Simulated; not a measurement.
# F6Tl2Co, r2SCAN0: a self-consistent calculation at fixed positions

Program: an electronic-structure code (development build), plane waves with its own PAW datasets. The cell is a known structure type with other elements put in, at an estimated volume. It was generated, and needn't be a real material.

## Input

Lengths are in Å, energies in eV and positions fractional. Keys for the starting density, mixing and convergence are left out.

```yaml
crystal:
  lattice:
    - [0.0, 3.990046, 3.990046]
    - [3.990046, 0.0, 3.990046]
    - [3.990046, 3.990046, 0.0]
  atoms:
    - { symbol: F, position: [0.805, 0.195, 0.195] }
    - { symbol: F, position: [0.195, 0.805, 0.195] }
    - { symbol: F, position: [0.195, 0.805, 0.805] }
    - { symbol: F, position: [0.805, 0.195, 0.805] }
    - { symbol: F, position: [0.195, 0.195, 0.805] }
    - { symbol: F, position: [0.805, 0.805, 0.195] }
    - { symbol: Tl, position: [0.25, 0.25, 0.25] }
    - { symbol: Tl, position: [0.75, 0.75, 0.75] }
    - { symbol: Co, position: [0.0, 0.0, 0.0] }
kpoints:
  mp_grid: { grid: [2, 2, 2], shift: [0, 0, 0] }
magnetization:
  spin_polarized: false
scf:
  occupations: { method: fermi_dirac }
hamiltonian:
  pseudopotentials: { kind: paw }
  xc: r2scan0
basis:
  ecutwfc: 500
```

## Result

The hybrid ran on the mesh above. Its free energy and density were then corrected to a 4×4×4 mesh, by adding the change that an r2SCAN run showed between the two meshes.

- Free energy: -32890.5883 eV per cell, -3654.5098 eV per atom (its zero depends on the PAW datasets)
- Valence electrons: 85
- k-points at the start of the run: 3
- Spin: not polarised

Electrons near each atom are the smooth valence density's integral over a sphere (radii in Å: F 0.96, Tl 1.40, Co 1.39). The spheres may overlap, only waves up to 11 Å⁻¹ are summed, and the values aren't ionic charges.

| Atom | Electrons |
|---|---|
| F 1 | 6.99 |
| F 2 | 6.99 |
| F 3 | 6.99 |
| F 4 | 6.99 |
| F 5 | 6.99 |
| F 6 | 6.99 |
| Tl 7 | 11.05 |
| Tl 8 | 11.05 |
| Co 9 | 25.31 |

Long-wave Fourier components of the smooth valence density, as its integral over the cell times exp(-iG·r), in electrons:

| h k l | d, Å | Re | Im |
|---|---|---|---|
| 0 0 1 | 4.607 | 27.3 | 0.00 |
| 0 1 0 | 4.607 | 27.3 | 0.00 |
| 1 0 0 | 4.607 | 27.3 | 0.00 |
| 1 1 1 | 4.607 | 27.3 | 0.00 |
| 0 1 1 | 3.990 | 11.4 | 0.00 |
| 1 0 1 | 3.990 | 11.4 | 0.00 |
| 1 1 0 | 3.990 | 11.4 | 0.00 |
| 0 1 -1 | 2.821 | 19.1 | 0.00 |
| 1 0 -1 | 2.821 | 19.1 | 0.00 |
| 1 1 2 | 2.821 | 19.1 | 0.00 |
| 1 2 1 | 2.821 | 19.1 | 0.00 |
| 1 -1 0 | 2.821 | 19.1 | 0.00 |
| 2 1 1 | 2.821 | 19.1 | 0.00 |
| 0 1 2 | 2.406 | 9.14 | 0.00 |

This state isn't known to be the ground state.
